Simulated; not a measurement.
# Cu2Al6, RPBE: a self-consistent calculation at fixed positions

Program: an electronic-structure code (development build), plane waves with its own PAW datasets. The cell is a known structure type with other elements put in, at an estimated volume. It was generated, and needn't be a real material.

## Input

Lengths are in Å, energies in eV and positions fractional. Keys for the starting density, mixing and convergence are left out.

```yaml
crystal:
  lattice:
    - [5.341878, 0.0, 0.0]
    - [-2.670939, 4.626205, 0.0]
    - [-2.670939, 1.542068, 4.731891]
  atoms:
    - { symbol: Cu, position: [0.0, 0.0, 0.0] }
    - { symbol: Cu, position: [0.5, 0.5, 0.5] }
    - { symbol: Al, position: [0.8584, 0.75, 0.75] }
    - { symbol: Al, position: [0.25, 0.3584, 0.75] }
    - { symbol: Al, position: [0.6416, 0.1416, 0.75] }
    - { symbol: Al, position: [0.1416, 0.25, 0.25] }
    - { symbol: Al, position: [0.75, 0.6416, 0.25] }
    - { symbol: Al, position: [0.3584, 0.8584, 0.25] }
kpoints:
  mp_grid: { grid: [4, 4, 4], shift: [0.0, 0.0, 0.5] }
magnetization:
  spin_polarized: false
scf:
  occupations: { method: cold, width: 0.2377 }
  lower_state_search: "off"
hamiltonian:
  pseudopotentials: { kind: paw }
  xc: rpbe
basis:
  ecutwfc: 420
```

## Result

- Free energy: -16493.7180 eV per cell, -2061.7148 eV per atom (its zero depends on the PAW datasets)
- Energy extrapolated to zero smearing: -16493.7195 eV per cell
- Valence electrons: 56
- k-points at the start of the run: 10
- Spin: not polarised

Electrons near each atom are the smooth valence density's integral over a sphere (radii in Å: Cu 1.40, Al 1.40). The spheres may overlap, only waves up to 11 Å⁻¹ are summed, and the values aren't ionic charges.

| Atom | Electrons |
|---|---|
| Cu 1 | 20.27 |
| Cu 2 | 20.27 |
| Al 3 | 2.90 |
| Al 4 | 2.90 |
| Al 5 | 2.90 |
| Al 6 | 2.90 |
| Al 7 | 2.90 |
| Al 8 | 2.90 |

Long-wave Fourier components of the smooth valence density, as its integral over the cell times exp(-iG·r), in electrons:

| h k l | d, Å | Re | Im |
|---|---|---|---|
| 0 1 1 | 3.876 | 33.5 | 0.00 |
| 1 0 -1 | 3.876 | 33.5 | 0.00 |
| 1 -1 0 | 3.876 | 33.5 | 0.00 |
| 0 1 -1 | 2.816 | 27.9 | 0.00 |
| 1 0 1 | 2.816 | 27.9 | 0.00 |
| 1 -1 -2 | 2.816 | 27.9 | 0.00 |
| 2 -1 -1 | 2.671 | 26.9 | 0.00 |
| 1 1 0 | 2.671 | 26.9 | 0.00 |
| 1 -2 -1 | 2.671 | 26.9 | 0.00 |
| 0 0 2 | 2.366 | 25.2 | 0.00 |
| 1 1 1 | 2.326 | 0.02 | 0.00 |
| 1 1 -1 | 2.326 | -0.02 | 0.00 |
| 1 -2 0 | 2.326 | 0.02 | 0.00 |
| 1 -2 -2 | 2.326 | -0.02 | 0.00 |

This state isn't known to be the ground state.
